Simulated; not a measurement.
# Sn2Lu2Au2, PBE: a self-consistent calculation at fixed positions

Program: an electronic-structure code (development build), plane waves with its own PAW datasets. The cell is strained, with displaced atoms. It was generated, and needn't be a real material.

## Input

Lengths are in Å, energies in eV and positions fractional. Keys for the starting density, mixing and convergence are left out.

```yaml
crystal:
  lattice:
    - [-3.343353, -0.121353, 3.155388]
    - [3.437276, 0.16081, 3.249311]
    - [0.282163, 6.179968, 0.039458]
  atoms:
    - { symbol: Sn, position: [0.987662, 0.004083, 0.9998] }
    - { symbol: Sn, position: [0.460723, 0.476926, 0.502583] }
    - { symbol: Lu, position: [0.014154, 0.014856, 0.507797] }
    - { symbol: Lu, position: [0.481803, 0.507075, 0.003666] }
    - { symbol: Au, position: [0.972096, 0.467802, 0.256974] }
    - { symbol: Au, position: [0.501757, 0.000416, 0.760679] }
kpoints:
  mp_grid: { grid: [4, 4, 3], shift: [0.5, 0.0, 0.0] }
magnetization:
  spin_polarized: false
scf:
  occupations: { method: fermi_dirac }
  lower_state_search: "off"
hamiltonian:
  pseudopotentials: { kind: paw }
  xc: pbe
basis:
  ecutwfc: 420
```

## Result

- Free energy: -67815.0962 eV per cell, -11302.5160 eV per atom (its zero depends on the PAW datasets)
- Energy extrapolated to zero smearing: -67815.0866 eV per cell
- Valence electrons: 116
- k-points at the start of the run: 24
- Spin: not polarised

Electrons near each atom are the smooth valence density's integral over a sphere (radii in Å: Sn 1.40, Lu 1.40, Au 1.40). The spheres may overlap, only waves up to 11 Å⁻¹ are summed, and the values aren't ionic charges.

| Atom | Electrons |
|---|---|
| Sn 1 | 12.46 |
| Sn 2 | 12.48 |
| Lu 3 | 23.10 |
| Lu 4 | 23.04 |
| Au 5 | 18.20 |
| Au 6 | 18.21 |

Long-wave Fourier components of the smooth valence density, as the integral over the cell of the density times exp(-iG·r), in electrons:

| h k l | d, Å | Re | Im |
|---|---|---|---|
| 0 0 1 | 6.163 | 0.41 | 0.77 |
| 0 1 0 | 4.714 | 0.36 | -6.04 |
| 1 0 0 | 4.585 | 0.11 | -3.18 |
| 0 1 1 | 3.874 | -20.4 | 33.1 |
| 1 0 -1 | 3.772 | -23.1 | 28.8 |
| 0 1 -1 | 3.626 | -14.9 | -24.1 |
| 1 0 1 | 3.592 | -18.2 | -22.9 |
| 1 -1 0 | 3.379 | 28.6 | 5.30 |
| 1 1 0 | 3.201 | 28.0 | -2.71 |
| 0 0 2 | 3.081 | 27.6 | -0.12 |
| 1 -1 -1 | 3.078 | -0.75 | 2.04 |
| 1 -1 1 | 2.860 | -0.20 | 3.13 |
| 1 1 1 | 2.853 | -3.59 | 1.59 |
| 1 1 -1 | 2.828 | 4.63 | 2.04 |

This state isn't known to be the ground state.
